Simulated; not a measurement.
# P2Fe2Se6, HSE06: a self-consistent calculation at fixed positions

Program: an electronic-structure code (development build), plane waves with its own PAW datasets. The cell is strained, with displaced atoms. It was generated, and needn't be a real material.

## Input

Lengths are in Å, energies in eV and positions fractional. Keys for the starting density, mixing and convergence are left out.

```yaml
crystal:
  lattice:
    - [6.206929, 0.02898, -0.026202]
    - [-3.078367, 5.37117, 0.040971]
    - [-3.122702, 1.814632, 6.646956]
  atoms:
    - { symbol: P, position: [0.568982, 0.452718, 0.662634] }
    - { symbol: Fe, position: [0.84014, 0.183922, 0.47963] }
    - { symbol: Fe, position: [0.159727, 0.79567, 0.50627] }
    - { symbol: Se, position: [0.583566, 0.061178, 0.752718] }
    - { symbol: Se, position: [0.973303, 0.768552, 0.760429] }
    - { symbol: Se, position: [0.197837, 0.424749, 0.742622] }
    - { symbol: P, position: [0.424422, 0.562637, 0.325598] }
    - { symbol: Se, position: [0.435023, 0.898825, 0.275444] }
    - { symbol: Se, position: [0.047799, 0.258312, 0.213629] }
    - { symbol: Se, position: [0.764403, 0.590053, 0.24699] }
kpoints:
  mp_grid: { grid: [2, 2, 2], shift: [0, 0, 0] }
magnetization:
  spin_polarized: false
scf:
  occupations: { method: fermi_dirac }
hamiltonian:
  pseudopotentials: { kind: paw }
  xc: hse06
basis:
  ecutwfc: 420
```

## Result

The hybrid ran on the mesh above. Its free energy and density were then corrected to a 4×4×3 mesh, by adding the change that a PBE run showed between the two meshes.

- Free energy: -43292.1537 eV per cell, -4329.2154 eV per atom (its zero depends on the PAW datasets)
- Valence electrons: 138
- k-points at the start of the run: 8
- Spin: not polarised

Electrons near each atom are the smooth valence density's integral over a sphere (radii in Å: P 1.39, Fe 1.40, Se 1.40). The spheres may overlap, only waves up to 11 Å⁻¹ are summed, and the values aren't ionic charges.

| Atom | Electrons |
|---|---|
| P 1 | 4.65 |
| Fe 2 | 15.33 |
| Fe 3 | 15.51 |
| Se 4 | 15.01 |
| Se 5 | 14.94 |
| Se 6 | 14.99 |
| P 7 | 5.40 |
| Se 8 | 15.47 |
| Se 9 | 15.00 |
| Se 10 | 15.02 |

Long-wave Fourier components of the smooth valence density, as its integral over the cell times exp(-iG·r), in electrons:

| h k l | d, Å | Re | Im |
|---|---|---|---|
| 0 0 1 | 6.624 | -31.5 | -0.95 |
| 1 0 0 | 5.208 | 16.9 | 0.21 |
| 1 -1 -1 | 5.188 | 10.1 | 3.15 |
| 0 1 0 | 5.184 | 4.08 | 4.98 |
| 0 1 1 | 4.755 | -8.07 | -0.98 |
| 1 0 -1 | 4.749 | -14.1 | -2.67 |
| 1 -1 0 | 4.690 | -23.5 | 7.73 |
| 1 -1 -2 | 3.665 | -6.91 | 2.63 |
| 1 0 1 | 3.652 | 0.66 | 4.41 |
| 0 1 -1 | 3.633 | -6.73 | -6.13 |
| 0 0 2 | 3.312 | -45.4 | 0.85 |
| 0 1 2 | 3.214 | 3.28 | 2.69 |
| 1 0 -2 | 3.204 | 11.6 | 5.02 |
| 1 -1 1 | 3.173 | 20.4 | -2.95 |

This state isn't known to be the ground state.
